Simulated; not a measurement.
# Pb4I4F4, PBE: a self-consistent calculation at fixed positions

Program: an electronic-structure code (development build), plane waves with its own PAW datasets. The cell is a slab in vacuum. It was generated, and needn't be a real material.

## Input

Lengths are in Å, energies in eV and positions fractional. Keys for the starting density, mixing and convergence are left out.

```yaml
crystal:
  lattice:
    - [4.261773, 0.0, 0.0]
    - [-0.090686, 8.659062, 0.0]
    - [0.0, 0.0, 25.22748255]
  atoms:
    - { symbol: Pb, position: [0.167054, 0.150812, 0.46130926] }
    - { symbol: Pb, position: [0.125842, 0.105402, 0.61466738] }
    - { symbol: Pb, position: [0.704359, 0.827574, 0.36831894] }
    - { symbol: Pb, position: [0.680285, 0.793743, 0.51898952] }
    - { symbol: I, position: [0.202307, 0.607506, 0.45703834] }
    - { symbol: I, position: [0.138982, 0.620771, 0.61464953] }
    - { symbol: I, position: [0.762501, 0.352082, 0.37409682] }
    - { symbol: I, position: [0.6281, 0.300679, 0.53621318] }
    - { symbol: F, position: [0.295375, 0.963391, 0.37539666] }
    - { symbol: F, position: [0.222238, 0.949077, 0.51343161] }
    - { symbol: F, position: [0.697562, 0.938598, 0.44908644] }
    - { symbol: F, position: [0.729272, 0.934877, 0.63168106] }
kpoints:
  mp_grid: { grid: [4, 2, 1], shift: [0.5, 0.0, 0.0] }
magnetization:
  spin_polarized: false
scf:
  occupations: { method: fermi_dirac }
hamiltonian:
  pseudopotentials: { kind: paw }
  xc: pbe
basis:
  ecutwfc: 420
efield:
  axis: 3
  dipole_correction: true
```

## Result

- Free energy: -80913.4440 eV per cell, -6742.7870 eV per atom (its zero depends on the PAW datasets)
- Energy extrapolated to zero smearing: -80913.4315 eV per cell
- Valence electrons: 152
- k-points at the start of the run: 4
- Spin: not polarised

Electrons near each atom are the smooth valence density's integral over a sphere (radii in Å: Pb 1.40, I 1.40, F 0.96). The spheres may overlap, only waves up to 11 Å⁻¹ are summed, and the values aren't ionic charges.

| Atom | Electrons |
|---|---|
| Pb 1 | 11.86 |
| Pb 2 | 11.73 |
| Pb 3 | 11.84 |
| Pb 4 | 11.91 |
| I 5 | 15.11 |
| I 6 | 15.05 |
| I 7 | 15.08 |
| I 8 | 15.08 |
| F 9 | 6.68 |
| F 10 | 6.71 |
| F 11 | 6.73 |
| F 12 | 6.61 |

Long-wave Fourier components of the smooth valence density, as the integral over the cell of the density times exp(-iG·r), in electrons:

| h k l | d, Å | Re | Im |
|---|---|---|---|
| 0 0 1 | 25.227 | -127 | -5.67 |
| 0 0 2 | 12.614 | 68.0 | 7.51 |
| 0 1 0 | 8.659 | 13.8 | 7.43 |
| 0 0 3 | 8.409 | -7.39 | -5.15 |
| 0 1 1 | 8.190 | -12.8 | -4.98 |
| 0 1 -1 | 8.190 | -9.66 | -6.21 |
| 0 1 2 | 7.139 | 6.44 | 1.08 |
| 0 1 -2 | 7.139 | 4.00 | 1.81 |
| 0 0 4 | 6.307 | -24.3 | 1.88 |
| 0 1 3 | 6.033 | 1.84 | 1.11 |
| 0 1 -3 | 6.033 | -1.63 | 2.84 |
| 0 1 4 | 5.098 | -7.51 | 0.05 |
| 0 1 -4 | 5.098 | 5.12 | -4.44 |
| 0 0 5 | 5.045 | 18.6 | -1.47 |

This state isn't known to be the ground state.
